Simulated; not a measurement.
# V8Pt24, r2SCAN: a self-consistent calculation at fixed positions

Program: an electronic-structure code (development build), plane waves with its own PAW datasets. The cell is strained, with displaced atoms. It was generated, and needn't be a real material.

## Input

Lengths are in Å, energies in eV and positions fractional. Keys for the starting density, mixing and convergence are left out.

```yaml
crystal:
  lattice:
    - [7.703199, -0.049905, -0.120091]
    - [-0.049905, 7.766032, 0.285049]
    - [-0.120091, 0.285049, 8.216211]
  atoms:
    - { symbol: V, position: [0.990109, 0.973309, 0.986506] }
    - { symbol: V, position: [0.982424, 0.000677, 0.494281] }
    - { symbol: V, position: [0.0024, 0.491043, 0.987221] }
    - { symbol: V, position: [0.020943, 0.492292, 0.509295] }
    - { symbol: V, position: [0.492209, 0.021043, 0.005477] }
    - { symbol: V, position: [0.507023, 0.986164, 0.486146] }
    - { symbol: V, position: [0.4888, 0.522055, 0.983471] }
    - { symbol: V, position: [0.513954, 0.511432, 0.487347] }
    - { symbol: Pt, position: [0.999342, 0.254725, 0.260765] }
    - { symbol: Pt, position: [0.999713, 0.228584, 0.743438] }
    - { symbol: Pt, position: [0.000236, 0.731337, 0.24889] }
    - { symbol: Pt, position: [0.009005, 0.740683, 0.752602] }
    - { symbol: Pt, position: [0.49344, 0.254258, 0.242222] }
    - { symbol: Pt, position: [0.491386, 0.27014, 0.758104] }
    - { symbol: Pt, position: [0.512968, 0.757099, 0.246551] }
    - { symbol: Pt, position: [0.50179, 0.730236, 0.746107] }
    - { symbol: Pt, position: [0.257428, 0.007687, 0.239687] }
    - { symbol: Pt, position: [0.257789, 0.019461, 0.74571] }
    - { symbol: Pt, position: [0.237555, 0.502295, 0.2427] }
    - { symbol: Pt, position: [0.259498, 0.514634, 0.734853] }
    - { symbol: Pt, position: [0.755927, 0.991961, 0.239785] }
    - { symbol: Pt, position: [0.750156, 0.014273, 0.727379] }
    - { symbol: Pt, position: [0.73418, 0.470598, 0.250536] }
    - { symbol: Pt, position: [0.74734, 0.504601, 0.766542] }
    - { symbol: Pt, position: [0.237727, 0.268814, 0.000321] }
    - { symbol: Pt, position: [0.24476, 0.266712, 0.498512] }
    - { symbol: Pt, position: [0.273767, 0.755951, 0.982211] }
    - { symbol: Pt, position: [0.241218, 0.764881, 0.505087] }
    - { symbol: Pt, position: [0.740937, 0.257949, 0.005687] }
    - { symbol: Pt, position: [0.763064, 0.248962, 0.487724] }
    - { symbol: Pt, position: [0.78288, 0.757175, 0.99136] }
    - { symbol: Pt, position: [0.733059, 0.723532, 0.51761] }
kpoints:
  mp_grid: { grid: [3, 3, 3], shift: [0.0, 0.5, 0.0] }
magnetization:
  spin_polarized: false
scf:
  occupations: { method: fermi_dirac, width: 0.0134 }
  lower_state_search: "off"
hamiltonian:
  pseudopotentials: { kind: paw }
  xc: r2scan
basis:
  ecutwfc: 500
```

## Result

- Free energy: -324227.2446 eV per cell, -10132.1014 eV per atom (its zero depends on the PAW datasets)
- Energy extrapolated to zero smearing: -324227.2307 eV per cell
- Valence electrons: 536
- k-points at the start of the run: 14
- Spin: not polarised

Electrons near each atom are the smooth valence density's integral over a sphere (radii in Å: V 1.40, Pt 1.40). The spheres may overlap, only waves up to 11 Å⁻¹ are summed, and the values aren't ionic charges.

| Atom | Electrons |
|---|---|
| V 1 | 12.22 |
| V 2 | 12.10 |
| V 3 | 12.17 |
| V 4 | 12.19 |
| V 5 | 12.09 |
| V 6 | 12.02 |
| V 7 | 12.29 |
| V 8 | 12.24 |
| Pt 9 | 17.18 |
| Pt 10 | 17.18 |
| Pt 11 | 17.08 |
| Pt 12 | 17.19 |
| Pt 13 | 17.20 |
| Pt 14 | 17.13 |
| Pt 15 | 17.10 |
| Pt 16 | 17.31 |
| Pt 17 | 17.07 |
| Pt 18 | 17.12 |
| Pt 19 | 17.16 |
| Pt 20 | 17.33 |
| Pt 21 | 17.12 |
| Pt 22 | 17.14 |
| Pt 23 | 17.24 |
| Pt 24 | 17.25 |
| Pt 25 | 17.13 |
| Pt 26 | 17.14 |
| Pt 27 | 17.16 |
| Pt 28 | 17.11 |
| Pt 29 | 17.13 |
| Pt 30 | 17.23 |
| Pt 31 | 17.19 |
| Pt 32 | 17.21 |

Long-wave Fourier components of the smooth valence density, as its integral over the cell times exp(-iG·r), in electrons:

| h k l | d, Å | Re | Im |
|---|---|---|---|
| 0 0 1 | 8.197 | 0.36 | 3.90 |
| 0 1 0 | 7.751 | -9.26 | -1.70 |
| 1 0 0 | 7.700 | -0.27 | -0.69 |
| 0 1 1 | 5.843 | -8.52 | -2.74 |
| 1 0 -1 | 5.697 | -6.22 | -2.81 |
| 1 0 1 | 5.532 | 1.34 | -0.04 |
| 1 -1 0 | 5.494 | 2.80 | 5.43 |
| 0 1 -1 | 5.442 | 7.67 | 4.64 |
| 1 1 0 | 5.432 | 3.51 | -0.08 |
| 1 -1 -1 | 4.722 | -0.28 | -20.5 |
| 1 1 1 | 4.590 | -0.37 | 14.6 |
| 1 1 -1 | 4.469 | -1.98 | 1.12 |
| 1 -1 1 | 4.420 | -0.20 | -2.20 |
| 0 0 2 | 4.099 | -29.2 | 0.32 |

This state isn't known to be the ground state.
